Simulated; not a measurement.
# PLa, r2SCAN: a self-consistent calculation at fixed positions

Program: an electronic-structure code (development build), plane waves with its own PAW datasets. The cell is a known structure type with other elements put in, at an estimated volume. It was generated, and needn't be a real material.

## Input

Lengths are in Å, energies in eV and positions fractional. Keys for the starting density, mixing and convergence are left out.

```yaml
crystal:
  lattice:
    - [0.0, 2.949313, 2.949313]
    - [2.949313, 0.0, 2.949313]
    - [2.949313, 2.949313, 0.0]
  atoms:
    - { symbol: P, position: [0.5, 0.5, 0.5] }
    - { symbol: La, position: [0.0, 0.0, 0.0] }
kpoints:
  mp_grid: { grid: [5, 5, 5], shift: [0.0, 0.0, 0.0] }
magnetization:
  spin_polarized: false
scf:
  occupations: { method: fermi_dirac }
  lower_state_search: "off"
hamiltonian:
  pseudopotentials: { kind: paw }
  xc: r2scan
basis:
  ecutwfc: 500
```

## Result

- Free energy: -7027.3672 eV per cell, -3513.6836 eV per atom (its zero depends on the PAW datasets)
- Energy extrapolated to zero smearing: -7027.3578 eV per cell
- Valence electrons: 16
- k-points at the start of the run: 10
- Spin: not polarised

Electrons near each atom are the smooth valence density's integral over a sphere (radii in Å: P 1.39, La 1.40). The spheres may overlap, only waves up to 11 Å⁻¹ are summed, and the values aren't ionic charges.

| Atom | Electrons |
|---|---|
| P 1 | 4.66 |
| La 2 | 8.22 |

Long-wave Fourier components of the smooth valence density, as its integral over the cell times exp(-iG·r), in electrons:

| h k l | d, Å | Re | Im |
|---|---|---|---|
| 0 0 1 | 3.406 | 2.46 | 0.00 |
| 0 1 0 | 3.406 | 2.46 | 0.00 |
| 1 0 0 | 3.406 | 2.46 | 0.00 |
| 1 1 1 | 3.406 | 2.46 | 0.00 |
| 0 1 1 | 2.949 | 5.69 | 0.00 |
| 1 0 1 | 2.949 | 5.69 | 0.00 |
| 1 1 0 | 2.949 | 5.69 | 0.00 |
| 1 -1 0 | 2.086 | 2.03 | 0.00 |
| 0 1 -1 | 2.086 | 2.03 | 0.00 |
| 1 0 -1 | 2.086 | 2.03 | 0.00 |
| 1 2 1 | 2.086 | 2.03 | 0.00 |
| 2 1 1 | 2.086 | 2.03 | 0.00 |
| 1 1 2 | 2.086 | 2.03 | 0.00 |
| 0 2 1 | 1.778 | 0.86 | 0.00 |

This state isn't known to be the ground state.
